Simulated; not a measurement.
# Mn6Rh2, PBE: a self-consistent calculation at fixed positions

Program: an electronic-structure code (development build), plane waves with its own PAW datasets. The cell is a slab in vacuum. It was generated, and needn't be a real material.

## Input

Lengths are in Å, energies in eV and positions fractional. Keys for the starting density, mixing and convergence are left out.

```yaml
crystal:
  lattice:
    - [3.876082, 0.0, 0.0]
    - [0.094302, -3.880026, 0.0]
    - [0.0, 0.0, 17.97531]
  atoms:
    - { symbol: Mn, position: [0.483541, 0.461202, 0.052924] }
    - { symbol: Mn, position: [0.43458, 0.40836, 0.267417] }
    - { symbol: Mn, position: [0.435773, 0.943049, 0.158474] }
    - { symbol: Mn, position: [0.41116, 0.853068, 0.375874] }
    - { symbol: Mn, position: [0.965533, 0.426431, 0.16043] }
    - { symbol: Mn, position: [0.924133, 0.351397, 0.376059] }
    - { symbol: Rh, position: [0.989108, 0.973317, 0.054618] }
    - { symbol: Rh, position: [0.927322, 0.911796, 0.271531] }
kpoints:
  mp_grid: { grid: [5, 5, 1], shift: [0.0, 0.0, 0.0] }
magnetization:
  spin_polarized: false
scf:
  occupations: { method: fermi_dirac }
  lower_state_search: "off"
hamiltonian:
  pseudopotentials: { kind: paw }
  xc: pbe
basis:
  ecutwfc: 420
```

## Result

- Free energy: -36189.2529 eV per cell, -4523.6566 eV per atom (its zero depends on the PAW datasets)
- Energy extrapolated to zero smearing: -36188.8946 eV per cell
- Valence electrons: 124
- k-points at the start of the run: 13
- Spin: not polarised

Electrons near each atom are the smooth valence density's integral over a sphere (radii in Å: Mn 1.40, Rh 1.40). The spheres may overlap, only waves up to 11 Å⁻¹ are summed, and the values aren't ionic charges.

| Atom | Electrons |
|---|---|
| Mn 1 | 14.17 |
| Mn 2 | 14.40 |
| Mn 3 | 14.41 |
| Mn 4 | 14.18 |
| Mn 5 | 14.41 |
| Mn 6 | 14.19 |
| Rh 7 | 16.07 |
| Rh 8 | 16.19 |

Long-wave Fourier components of the smooth valence density, as the integral over the cell of the density times exp(-iG·r), in electrons:

| h k l | d, Å | Re | Im |
|---|---|---|---|
| 0 0 1 | 17.975 | 20.8 | -87.6 |
| 0 0 2 | 8.988 | -17.5 | -9.01 |
| 0 0 3 | 5.992 | 17.3 | -20.7 |
| 0 0 4 | 4.494 | -12.7 | -18.4 |
| 0 1 0 | 3.880 | 2.57 | -1.72 |
| 1 0 0 | 3.875 | 2.67 | -2.47 |
| 0 1 1 | 3.793 | -0.16 | -3.05 |
| 0 1 -1 | 3.793 | 1.96 | 0.26 |
| 1 0 1 | 3.788 | -1.24 | -2.99 |
| 1 0 -1 | 3.788 | 2.01 | 0.68 |
| 0 0 5 | 3.595 | 6.69 | -4.97 |
| 0 1 2 | 3.562 | -1.63 | -0.63 |
| 0 1 -2 | 3.562 | 1.69 | 0.36 |
| 1 0 2 | 3.558 | -1.98 | -0.23 |

This state isn't known to be the ground state. Spin polarisation was switched off, and a magnetic state may lie much lower.
